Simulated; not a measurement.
# Tl4As4S4, PBE: a self-consistent calculation at fixed positions

Program: an electronic-structure code (development build), plane waves with its own PAW datasets. The cell is a known structure type with other elements put in, then strained and with its atoms displaced. It was generated, and needn't be a real material.

## Input

Lengths are in Å, energies in eV and positions fractional. Keys for the starting density, mixing and convergence are left out.

```yaml
crystal:
  lattice:
    - [17.425628, -0.219276, 0.024595]
    - [-0.049387, 3.939417, -0.064827]
    - [0.005614, -0.0657, 3.909652]
  atoms:
    - { symbol: Tl, position: [0.355568, 0.233113, 0.23973] }
    - { symbol: Tl, position: [0.149771, 0.753843, 0.742115] }
    - { symbol: Tl, position: [0.856147, 0.2549, 0.25131] }
    - { symbol: Tl, position: [0.645196, 0.749864, 0.752586] }
    - { symbol: As, position: [0.50189, 0.253153, 0.770915] }
    - { symbol: As, position: [0.001079, 0.747014, 0.265875] }
    - { symbol: As, position: [0.994828, 0.236272, 0.724838] }
    - { symbol: As, position: [0.498408, 0.7292, 0.202949] }
    - { symbol: S, position: [0.185384, 0.245191, 0.255629] }
    - { symbol: S, position: [0.315322, 0.755061, 0.751752] }
    - { symbol: S, position: [0.685617, 0.239629, 0.237121] }
    - { symbol: S, position: [0.813878, 0.745052, 0.720896] }
kpoints:
  mp_grid: { grid: [1, 5, 5], shift: [0.0, 0.5, 0.0] }
magnetization:
  spin_polarized: false
scf:
  occupations: { method: fermi_dirac }
  lower_state_search: "off"
hamiltonian:
  pseudopotentials: { kind: paw }
  xc: pbe
basis:
  ecutwfc: 420
```

## Result

- Free energy: -68806.7567 eV per cell, -5733.8964 eV per atom (its zero depends on the PAW datasets)
- Energy extrapolated to zero smearing: -68806.6396 eV per cell
- Valence electrons: 136
- k-points at the start of the run: 13
- Spin: not polarised

Electrons near each atom are the smooth valence density's integral over a sphere (radii in Å: Tl 1.40, As 1.40, S 1.32). The spheres may overlap, only waves up to 11 Å⁻¹ are summed, and the values aren't ionic charges.

| Atom | Electrons |
|---|---|
| Tl 1 | 11.20 |
| Tl 2 | 11.18 |
| Tl 3 | 11.19 |
| Tl 4 | 11.19 |
| As 5 | 13.86 |
| As 6 | 13.81 |
| As 7 | 13.82 |
| As 8 | 13.86 |
| S 9 | 5.16 |
| S 10 | 5.16 |
| S 11 | 5.14 |
| S 12 | 5.15 |

Long-wave Fourier components of the smooth valence density, as its integral over the cell times exp(-iG·r), in electrons:

| h k l | d, Å | Re | Im |
|---|---|---|---|
| 1 0 0 | 17.422 | -0.30 | 0.19 |
| 2 0 0 | 8.711 | 29.2 | 0.95 |
| 3 0 0 | 5.807 | -0.29 | 1.91 |
| 4 0 0 | 4.355 | 15.1 | 2.48 |
| 0 1 0 | 3.937 | 0.24 | 0.00 |
| 0 0 1 | 3.908 | 1.64 | 0.27 |
| 1 -1 0 | 3.861 | 0.93 | -1.00 |
| 1 1 0 | 3.820 | 2.62 | -1.28 |
| 1 0 1 | 3.815 | -9.42 | -1.15 |
| 1 0 -1 | 3.812 | -8.36 | 0.43 |
| 2 -1 0 | 3.622 | -23.4 | 0.93 |
| 2 0 1 | 3.569 | 23.2 | -0.23 |
| 2 0 -1 | 3.563 | -19.0 | 0.45 |
| 2 1 0 | 3.554 | 20.4 | -0.47 |

This state isn't known to be the ground state.
